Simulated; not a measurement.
# Ru2Sb4, PBE: a self-consistent calculation at fixed positions

Program: an electronic-structure code (development build), plane waves with its own PAW datasets. The cell is a known structure type with other elements put in, at an estimated volume. It was generated, and needn't be a real material.

## Input

Lengths are in Å, energies in eV and positions fractional. Keys for the starting density, mixing and convergence are left out.

```yaml
crystal:
  lattice:
    - [5.763145, 0.0, 0.0]
    - [0.0, 6.635574, 0.0]
    - [0.0, 0.0, 3.233484]
  atoms:
    - { symbol: Ru, position: [0.0, 0.0, 0.0] }
    - { symbol: Ru, position: [0.5, 0.5, 0.5] }
    - { symbol: Sb, position: [0.1617, 0.3727, 0.0] }
    - { symbol: Sb, position: [0.8383, 0.6273, 0.0] }
    - { symbol: Sb, position: [0.6617, 0.1273, 0.5] }
    - { symbol: Sb, position: [0.3383, 0.8727, 0.5] }
kpoints:
  mp_grid: { grid: [3, 3, 6], shift: [0.0, 0.0, 0.0] }
magnetization:
  spin_polarized: false
scf:
  occupations: { method: fermi_dirac, width: 0.0942 }
  lower_state_search: "off"
hamiltonian:
  pseudopotentials: { kind: paw }
  xc: pbe
basis:
  ecutwfc: 420
```

## Result

- Free energy: -37695.3739 eV per cell, -6282.5623 eV per atom (its zero depends on the PAW datasets)
- Energy extrapolated to zero smearing: -37695.3629 eV per cell
- Valence electrons: 92
- k-points at the start of the run: 16
- Spin: not polarised

Electrons near each atom are the smooth valence density's integral over a sphere (radii in Å: Ru 1.40, Sb 1.40). The spheres may overlap, only waves up to 11 Å⁻¹ are summed, and the values aren't ionic charges.

| Atom | Electrons |
|---|---|
| Ru 1 | 15.28 |
| Ru 2 | 15.28 |
| Sb 3 | 13.36 |
| Sb 4 | 13.36 |
| Sb 5 | 13.36 |
| Sb 6 | 13.36 |

Long-wave Fourier components of the smooth valence density, as its integral over the cell times exp(-iG·r), in electrons:

| h k l | d, Å | Re | Im |
|---|---|---|---|
| 1 1 0 | 4.351 | 8.39 | 0.00 |
| 1 -1 0 | 4.351 | 8.39 | 0.00 |
| 0 2 0 | 3.318 | 19.8 | 0.00 |
| 0 1 1 | 2.907 | -5.29 | 0.00 |
| 0 1 -1 | 2.907 | -5.29 | 0.00 |
| 2 0 0 | 2.882 | 3.31 | 0.00 |
| 1 2 0 | 2.875 | 28.9 | 0.00 |
| 1 -2 0 | 2.875 | -28.9 | 0.00 |
| 1 0 1 | 2.820 | 36.1 | 0.00 |
| 1 0 -1 | 2.820 | 36.1 | 0.00 |
| 2 1 0 | 2.643 | -20.4 | 0.00 |
| 2 -1 0 | 2.643 | 20.4 | 0.00 |
| 1 1 1 | 2.595 | -19.0 | 0.00 |
| 1 1 -1 | 2.595 | -19.0 | 0.00 |

This state isn't known to be the ground state.
